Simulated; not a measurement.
# Sc2Fe2O6, r2SCAN: a self-consistent calculation at fixed positions

Program: an electronic-structure code (development build), plane waves with its own PAW datasets. The cell is a slab in vacuum. It was generated, and needn't be a real material.

## Input

Lengths are in Å, energies in eV and positions fractional. Keys for the starting density, mixing and convergence are left out.

```yaml
crystal:
  lattice:
    - [5.292903, 0.0, 0.0]
    - [-2.637543, 4.92981, 0.0]
    - [0.0, 0.0, 16.393602]
  atoms:
    - { symbol: Sc, position: [0.313514, 0.556081, 0.06493] }
    - { symbol: Sc, position: [0.996213, 0.93605, 0.200984] }
    - { symbol: Fe, position: [0.01581, 0.978398, 0.015777], spin: -4.0 }
    - { symbol: Fe, position: [0.695075, 0.338437, 0.14824], spin: 4.0 }
    - { symbol: O, position: [0.477471, 0.275482, 0.04471] }
    - { symbol: O, position: [0.412421, 0.068078, 0.218899] }
    - { symbol: O, position: [0.974651, 0.186881, 0.120601] }
    - { symbol: O, position: [0.020935, 0.713699, 0.087682] }
    - { symbol: O, position: [0.941423, 0.538019, 0.250623] }
    - { symbol: O, position: [0.510872, 0.603652, 0.179429] }
kpoints:
  mp_grid: { grid: [4, 4, 1], shift: [0.5, 0.0, 0.0] }
magnetization:
  spin_polarized: true
scf:
  occupations: { method: fermi_dirac }
hamiltonian:
  pseudopotentials: { kind: paw }
  xc: r2scan
basis:
  ecutwfc: 500
```

## Result

- Free energy: -16664.4824 eV per cell, -1666.4482 eV per atom (its zero depends on the PAW datasets)
- Energy extrapolated to zero smearing: -16664.4058 eV per cell
- Valence electrons: 90
- k-points at the start of the run: 8
- Spin: collinear
- Total spin moment of the cell: about -1.1 μB

Electrons near each atom are the smooth valence density's integral over a sphere (radii in Å: Sc 1.40, Fe 1.40, O 0.95). The spheres may overlap, only waves up to 11 Å⁻¹ are summed, and the values aren't ionic charges. The spin moments are the program's own, from other spheres that don't overlap.

| Atom | Electrons | Spin moment, μB |
|---|---|---|
| Sc 1 | 9.61 | 0.00 |
| Sc 2 | 9.78 | 0.03 |
| Fe 3 | 15.21 | -3.22 |
| Fe 4 | 15.55 | 3.58 |
| O 5 | 5.60 | -0.02 |
| O 6 | 5.60 | 0.15 |
| O 7 | 5.73 | -0.02 |
| O 8 | 5.71 | -0.14 |
| O 9 | 5.38 | -0.71 |
| O 10 | 5.54 | -0.07 |

Long-wave Fourier components of the smooth valence density, as the integral over the cell of the density times exp(-iG·r), in electrons:

| h k l | d, Å | Re | Im |
|---|---|---|---|
| 0 0 1 | 16.394 | 56.8 | -54.8 |
| 0 0 2 | 8.197 | 2.01 | -51.1 |
| 0 0 3 | 5.465 | -12.7 | -14.5 |
| 0 1 0 | 4.930 | 1.43 | -6.47 |
| 0 1 1 | 4.721 | -1.72 | -0.83 |
| 0 1 -1 | 4.721 | 7.95 | -8.93 |
| 1 0 0 | 4.667 | 13.9 | 2.70 |
| 1 -1 0 | 4.660 | 10.8 | -18.3 |
| 1 0 1 | 4.489 | 16.5 | -6.20 |
| 1 0 -1 | 4.489 | 3.69 | 2.87 |
| 1 -1 1 | 4.482 | -0.57 | -6.91 |
| 1 -1 -1 | 4.482 | 26.4 | -9.05 |
| 0 1 2 | 4.225 | -1.80 | 6.42 |
| 0 1 -2 | 4.225 | 13.8 | -5.50 |

This state isn't known to be the ground state.
